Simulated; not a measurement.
# TeSbAl2Sr3, a composed functional: a self-consistent calculation at fixed positions

Program: an electronic-structure code (development build), plane waves with its own PAW datasets. The cell is a crystal's, with a point defect. It was generated, and needn't be a real material.

## Input

Lengths are in Å, energies in eV and positions fractional. Keys for the starting density, mixing and convergence are left out.

```yaml
crystal:
  lattice:
    - [0.012905, -0.026625, 5.098478]
    - [4.310268, -0.005262, 0.010886]
    - [2.136406, 10.056175, -2.596194]
  atoms:
    - { symbol: Te, position: [0.369782, 0.6699, 0.727835] }
    - { symbol: Sb, position: [0.561773, 0.382374, 0.257339] }
    - { symbol: Al, position: [0.416147, 0.05929, 0.859202] }
    - { symbol: Al, position: [0.590842, 0.899112, 0.149244] }
    - { symbol: Sr, position: [0.949333, 0.539832, 0.009392] }
    - { symbol: Sr, position: [0.180552, 0.858964, 0.390542] }
    - { symbol: Sr, position: [0.85177, 0.145484, 0.643743] }
kpoints:
  mp_grid: { grid: [3, 3, 1], shift: [0, 0, 0] }
magnetization:
  spin_polarized: false
scf:
  occupations: { method: fermi_dirac, width: 0.0624 }
hamiltonian:
  pseudopotentials: { kind: paw }
  xc: { preset: r2scan0, exx: 0.232 }
basis:
  ecutwfc: 500
```

## Result

The hybrid ran on the mesh above. Its free energy and density were then corrected to a 4×4×2 mesh, by adding the change that an r2SCAN run showed between the two meshes.

- Free energy: -25241.4572 eV per cell, -3605.9225 eV per atom (its zero depends on the PAW datasets)
- Valence electrons: 67
- k-points at the start of the run: 5
- Spin: not polarised

Electrons near each atom are the smooth valence density's integral over a sphere (radii in Å: Te 1.40, Sb 1.40, Al 1.40, Sr 1.40). The spheres may overlap, only waves up to 11 Å⁻¹ are summed, and the values aren't ionic charges.

| Atom | Electrons |
|---|---|
| Te 1 | 14.33 |
| Sb 2 | 13.36 |
| Al 3 | 2.22 |
| Al 4 | 2.24 |
| Sr 5 | 7.99 |
| Sr 6 | 7.99 |
| Sr 7 | 8.04 |

Long-wave Fourier components of the smooth valence density, as its integral over the cell times exp(-iG·r), in electrons:

| h k l | d, Å | Re | Im |
|---|---|---|---|
| 0 0 1 | 10.045 | -3.07 | 1.54 |
| 0 0 2 | 5.022 | -18.5 | -3.18 |
| 1 0 -1 | 4.954 | -5.03 | 1.31 |
| 1 0 0 | 4.929 | -8.81 | -3.27 |
| 0 1 0 | 4.216 | -9.81 | 4.50 |
| 0 1 1 | 4.212 | -18.5 | 3.65 |
| 1 0 -2 | 4.077 | 14.8 | 4.25 |
| 1 0 1 | 4.036 | 8.30 | 7.34 |
| 0 1 -1 | 3.628 | 1.37 | -3.40 |
| 0 1 2 | 3.620 | 2.66 | 2.56 |
| 0 0 3 | 3.348 | 16.5 | -2.95 |
| 1 1 0 | 3.300 | 22.5 | -0.87 |
| 1 -1 -1 | 3.283 | 22.4 | 3.84 |
| 1 0 -3 | 3.172 | 20.1 | 4.33 |

This state isn't known to be the ground state.
